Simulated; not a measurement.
# Sn2P2O6H2, PBE: a self-consistent calculation at fixed positions

Program: an electronic-structure code (development build), plane waves with its own PAW datasets. The cell is strained, with displaced atoms. It was generated, and needn't be a real material.

## Input

Lengths are in Å, energies in eV and positions fractional. Keys for the starting density, mixing and convergence are left out.

```yaml
crystal:
  lattice:
    - [4.756812, -0.0012, 3.981737]
    - [3.58993, -6.223422, 0.018429]
    - [2.430657, 0.005561, -3.957415]
  atoms:
    - { symbol: Sn, position: [0.750261, 0.267178, 0.83218] }
    - { symbol: Sn, position: [0.026425, 0.739244, 0.600209] }
    - { symbol: P, position: [0.367454, 0.283079, 0.303089] }
    - { symbol: P, position: [0.641664, 0.712674, 0.027878] }
    - { symbol: O, position: [0.603592, 0.170101, 0.181713] }
    - { symbol: O, position: [0.749658, 0.840251, 0.843672] }
    - { symbol: O, position: [0.139118, 0.422299, 0.98726] }
    - { symbol: O, position: [0.58118, 0.568344, 0.892327] }
    - { symbol: O, position: [0.448433, 0.366563, 0.497105] }
    - { symbol: O, position: [0.786841, 0.602146, 0.361734] }
    - { symbol: H, position: [0.264829, 0.157672, 0.361454] }
    - { symbol: H, position: [0.41707, 0.861955, 0.016828] }
kpoints:
  mp_grid: { grid: [3, 3, 4], shift: [0.0, 0.5, 0.5] }
magnetization:
  spin_polarized: false
scf:
  occupations: { method: fermi_dirac }
  lower_state_search: "off"
hamiltonian:
  pseudopotentials: { kind: paw }
  xc: pbe
basis:
  ecutwfc: 420
```

## Result

- Free energy: -16996.3868 eV per cell, -1416.3656 eV per atom (its zero depends on the PAW datasets)
- Energy extrapolated to zero smearing: -16996.3868 eV per cell
- Valence electrons: 76
- k-points at the start of the run: 18
- Spin: not polarised

Electrons near each atom are the smooth valence density's integral over a sphere (radii in Å: Sn 1.40, P 1.39, O 0.95, H 0.66). The spheres may overlap, only waves up to 11 Å⁻¹ are summed, and the values aren't ionic charges.

| Atom | Electrons |
|---|---|
| Sn 1 | 12.36 |
| Sn 2 | 11.99 |
| P 3 | 9.01 |
| P 4 | 9.46 |
| O 5 | 5.83 |
| O 6 | 5.93 |
| O 7 | 5.76 |
| O 8 | 5.98 |
| O 9 | 6.18 |
| O 10 | 5.90 |
| H 11 | 0.87 |
| H 12 | 0.81 |

Long-wave Fourier components of the smooth valence density, as its integral over the cell times exp(-iG·r), in electrons:

| h k l | d, Å | Re | Im |
|---|---|---|---|
| 0 1 0 | 6.226 | -15.3 | -1.39 |
| 1 1 0 | 5.505 | -0.44 | 16.4 |
| 1 0 0 | 5.505 | -3.74 | 19.4 |
| 0 0 1 | 4.314 | 4.81 | 10.3 |
| 0 1 1 | 4.307 | -6.07 | -8.23 |
| 1 0 -1 | 3.966 | 1.21 | 1.24 |
| 1 1 1 | 3.445 | -1.81 | -0.19 |
| 1 2 0 | 3.438 | 3.60 | -7.81 |
| 1 -1 0 | 3.438 | 2.10 | -11.6 |
| 1 1 -1 | 3.348 | 0.45 | -20.5 |
| 1 -1 -1 | 3.342 | -1.83 | 20.8 |
| 0 2 0 | 3.113 | -18.0 | 1.34 |
| 0 1 -1 | 3.083 | 5.54 | -5.28 |
| 0 2 1 | 3.076 | -4.87 | -6.30 |

This state isn't known to be the ground state.
